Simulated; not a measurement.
# Ba4As4Zn2, a composed functional: a self-consistent calculation at fixed positions

Program: an electronic-structure code (development build), plane waves with its own PAW datasets. The cell matches entry 4315625 of the Crystallography Open Database, at 0.977 times its volume per atom.

## Input

Lengths are in Å, energies in eV and positions fractional. Keys for the starting density, mixing and convergence are left out.

```yaml
crystal:
  lattice:
    - [0.0, 0.0, 6.490976]
    - [6.648264, -3.412699, 3.245488]
    - [6.648264, 3.412699, -3.245488]
  atoms:
    - { symbol: Ba, position: [0.30525, 0.05533, 0.66583] }
    - { symbol: Ba, position: [0.69475, 0.94467, 0.33417] }
    - { symbol: Ba, position: [0.19475, 0.66583, 0.05533] }
    - { symbol: Ba, position: [0.80525, 0.33417, 0.94467] }
    - { symbol: As, position: [0.2974, 0.81087, 0.40567] }
    - { symbol: As, position: [0.7026, 0.18913, 0.59433] }
    - { symbol: As, position: [0.2026, 0.40567, 0.81087] }
    - { symbol: As, position: [0.7974, 0.59433, 0.18913] }
    - { symbol: Zn, position: [0.25, 0.5, 0.5] }
    - { symbol: Zn, position: [0.75, 0.5, 0.5] }
kpoints:
  mp_grid: { grid: [4, 3, 3], shift: [0.5, 0.0, 0.0] }
magnetization:
  spin_polarized: false
scf:
  occupations: { method: fermi_dirac }
  lower_state_search: "off"
hamiltonian:
  pseudopotentials: { kind: paw }
  xc: { exchange: r2scan, correlation: pbe }
basis:
  ecutwfc: 500
```

## Result

- Free energy: -49973.9907 eV per cell, -4997.3991 eV per atom (its zero depends on the PAW datasets)
- Energy extrapolated to zero smearing: -49973.9904 eV per cell
- Valence electrons: 124
- k-points at the start of the run: 12
- Spin: not polarised

Electrons near each atom are the smooth valence density's integral over a sphere (radii in Å: Ba 1.40, As 1.40, Zn 1.40). The spheres may overlap, only waves up to 11 Å⁻¹ are summed, and the values aren't ionic charges.

| Atom | Electrons |
|---|---|
| Ba 1 | 7.37 |
| Ba 2 | 7.37 |
| Ba 3 | 7.37 |
| Ba 4 | 7.37 |
| As 5 | 14.19 |
| As 6 | 14.19 |
| As 7 | 14.19 |
| As 8 | 14.19 |
| Zn 9 | 11.34 |
| Zn 10 | 11.34 |

Long-wave Fourier components of the smooth valence density, as the integral over the cell of the density times exp(-iG·r), in electrons:

| h k l | d, Å | Re | Im |
|---|---|---|---|
| 0 1 1 | 6.648 | 28.1 | 0.00 |
| 0 0 1 | 6.072 | -27.7 | 0.00 |
| 0 1 0 | 6.072 | -27.7 | 0.00 |
| 1 0 -2 | 3.840 | -25.7 | 0.00 |
| 1 1 1 | 3.840 | -25.6 | 0.00 |
| 1 2 0 | 3.840 | 25.7 | 0.00 |
| 1 -1 -1 | 3.840 | 25.6 | 0.00 |
| 0 1 2 | 3.717 | -17.9 | 0.00 |
| 0 2 1 | 3.717 | -17.9 | 0.00 |
| 0 1 -1 | 3.413 | -31.6 | 0.00 |
| 0 2 2 | 3.324 | -37.0 | 0.00 |
| 2 1 -1 | 3.245 | 41.0 | 0.00 |
| 0 0 2 | 3.036 | 11.7 | 0.00 |
| 0 2 0 | 3.036 | 11.7 | 0.00 |

This state isn't known to be the ground state.
